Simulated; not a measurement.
# Os4S8, r2SCAN: a self-consistent calculation at fixed positions

Program: an electronic-structure code (development build), plane waves with its own PAW datasets. The cell is a slab in vacuum. It was generated, and needn't be a real material.

## Input

Lengths are in Å, energies in eV and positions fractional. Keys for the starting density, mixing and convergence are left out.

```yaml
crystal:
  lattice:
    - [5.682285, 0.0, 0.0]
    - [-0.00557, 5.698151, 0.0]
    - [0.0, 0.0, 21.18907029]
  atoms:
    - { symbol: Os, position: [0.997447, 0.993582, 0.56805929] }
    - { symbol: Os, position: [0.495727, 0.993161, 0.43263683] }
    - { symbol: Os, position: [0.503373, 0.500148, 0.56673135] }
    - { symbol: Os, position: [0.002965, 0.496666, 0.43284613] }
    - { symbol: S, position: [0.378276, 0.385449, 0.40183386] }
    - { symbol: S, position: [0.111351, 0.617257, 0.53988463] }
    - { symbol: S, position: [0.878275, 0.116172, 0.46269579] }
    - { symbol: S, position: [0.603799, 0.881118, 0.59884979] }
    - { symbol: S, position: [0.62187, 0.614727, 0.46334664] }
    - { symbol: S, position: [0.886154, 0.386688, 0.59579108] }
    - { symbol: S, position: [0.115322, 0.883722, 0.40115021] }
    - { symbol: S, position: [0.386463, 0.1126, 0.53729109] }
kpoints:
  mp_grid: { grid: [3, 3, 1], shift: [0.0, 0.5, 0.0] }
magnetization:
  spin_polarized: false
scf:
  occupations: { method: fermi_dirac }
  lower_state_search: "off"
hamiltonian:
  pseudopotentials: { kind: paw }
  xc: r2scan
efield:
  axis: 3
  dipole_correction: true
basis:
  ecutwfc: 500
```

## Result

- Free energy: -52835.8720 eV per cell, -4402.9893 eV per atom (its zero depends on the PAW datasets)
- Energy extrapolated to zero smearing: -52835.8625 eV per cell
- Valence electrons: 112
- k-points at the start of the run: 5
- Spin: not polarised

Electrons near each atom are the smooth valence density's integral over a sphere (radii in Å: Os 1.40, S 1.32). The spheres may overlap, only waves up to 11 Å⁻¹ are summed, and the values aren't ionic charges.

| Atom | Electrons |
|---|---|
| Os 1 | 14.97 |
| Os 2 | 14.99 |
| Os 3 | 15.03 |
| Os 4 | 15.01 |
| S 5 | 5.46 |
| S 6 | 5.63 |
| S 7 | 5.55 |
| S 8 | 5.48 |
| S 9 | 5.59 |
| S 10 | 5.53 |
| S 11 | 5.46 |
| S 12 | 5.57 |

Long-wave Fourier components of the smooth valence density, as the integral over the cell of the density times exp(-iG·r), in electrons:

| h k l | d, Å | Re | Im |
|---|---|---|---|
| 0 0 1 | 21.189 | -99.7 | 0.06 |
| 0 0 2 | 10.595 | 67.6 | -0.17 |
| 0 0 3 | 7.063 | -27.0 | 0.30 |
| 0 1 0 | 5.698 | -0.11 | 1.09 |
| 1 0 0 | 5.682 | -0.01 | -0.15 |
| 0 1 1 | 5.503 | -0.12 | -0.86 |
| 0 1 -1 | 5.503 | 0.46 | -0.97 |
| 1 0 1 | 5.488 | -4.67 | -0.06 |
| 1 0 -1 | 5.488 | 4.72 | 0.10 |
| 0 0 4 | 5.297 | -9.73 | -0.39 |
| 0 1 2 | 5.018 | 0.17 | 0.46 |
| 0 1 -2 | 5.018 | -0.76 | 0.52 |
| 1 0 2 | 5.008 | 6.41 | 0.35 |
| 1 0 -2 | 5.008 | -6.58 | 0.20 |

This state isn't known to be the ground state.
